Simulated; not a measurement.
# Pb2W2, PBE: a self-consistent calculation at fixed positions

Program: an electronic-structure code (development build), plane waves with its own PAW datasets. The cell is a known structure type with other elements put in, at an estimated volume. It was generated, and needn't be a real material.

## Input

Lengths are in Å, energies in eV and positions fractional. Keys for the starting density, mixing and convergence are left out.

```yaml
crystal:
  lattice:
    - [4.25477247, 0.0, 0.0]
    - [0.0, 4.25477247, 0.0]
    - [0.0, 0.0, 5.38293213]
  atoms:
    - { symbol: Pb, position: [0.25, 0.25, 0.237] }
    - { symbol: Pb, position: [0.75, 0.75, 0.763] }
    - { symbol: W, position: [0.75, 0.25, 0.0], spin: 1, spin_axis: [1.0, 0.0, 0.0] }
    - { symbol: W, position: [0.25, 0.75, 0.0], spin: 1, spin_axis: [1.0, 0.0, 0.0] }
kpoints:
  mp_grid: { grid: [4, 4, 4], shift: [0.5, 0.5, 0.5] }
magnetization:
  noncollinear: true
  spin_orbit: false
  spin_spiral: { q: [-0.089, -0.048, 0.325] }
scf:
  occupations: { method: fermi_dirac, width: 0.0575 }
hamiltonian:
  pseudopotentials: { kind: paw }
  xc: pbe
basis:
  ecutwfc: 420
```

## Result

- Free energy: -44571.3868 eV per cell, -11142.8467 eV per atom (its zero depends on the PAW datasets)
- Energy extrapolated to zero smearing: -44571.3679 eV per cell
- Valence electrons: 56
- k-points at the start of the run: 32
- Spin: spinor wavefunctions, with every site's spin moment under 0.01 μB

Electrons near each atom are the smooth valence density's integral over a sphere (radii in Å: Pb 1.40, W 1.40). The spheres may overlap, only waves up to 11 Å⁻¹ are summed, and the values aren't ionic charges.

| Atom | Electrons |
|---|---|
| Pb 1 | 12.77 |
| Pb 2 | 12.77 |
| W 3 | 12.87 |
| W 4 | 12.87 |

Long-wave Fourier components of the smooth valence density, as its integral over the cell times exp(-iG·r), in electrons:

| h k l | d, Å | Re | Im |
|---|---|---|---|
| 0 0 1 | 5.383 | 24.4 | 0.00 |
| 0 1 1 | 3.338 | -16.5 | 0.00 |
| 0 1 -1 | 3.338 | 16.5 | 0.00 |
| 1 0 1 | 3.338 | -16.5 | 0.00 |
| 1 0 -1 | 3.338 | 16.5 | 0.00 |
| 1 1 0 | 3.009 | -0.22 | 0.00 |
| 1 -1 0 | 3.009 | 0.22 | 0.00 |
| 0 0 2 | 2.692 | -0.27 | 0.00 |
| 1 1 1 | 2.626 | 11.3 | 0.00 |
| 1 1 -1 | 2.626 | 11.3 | 0.00 |
| 1 -1 1 | 2.626 | -11.3 | 0.00 |
| 1 -1 -1 | 2.626 | -11.3 | 0.00 |
| 0 1 2 | 2.275 | -1.87 | 0.00 |
| 0 1 -2 | 2.275 | 1.87 | 0.00 |

This state isn't known to be the ground state.
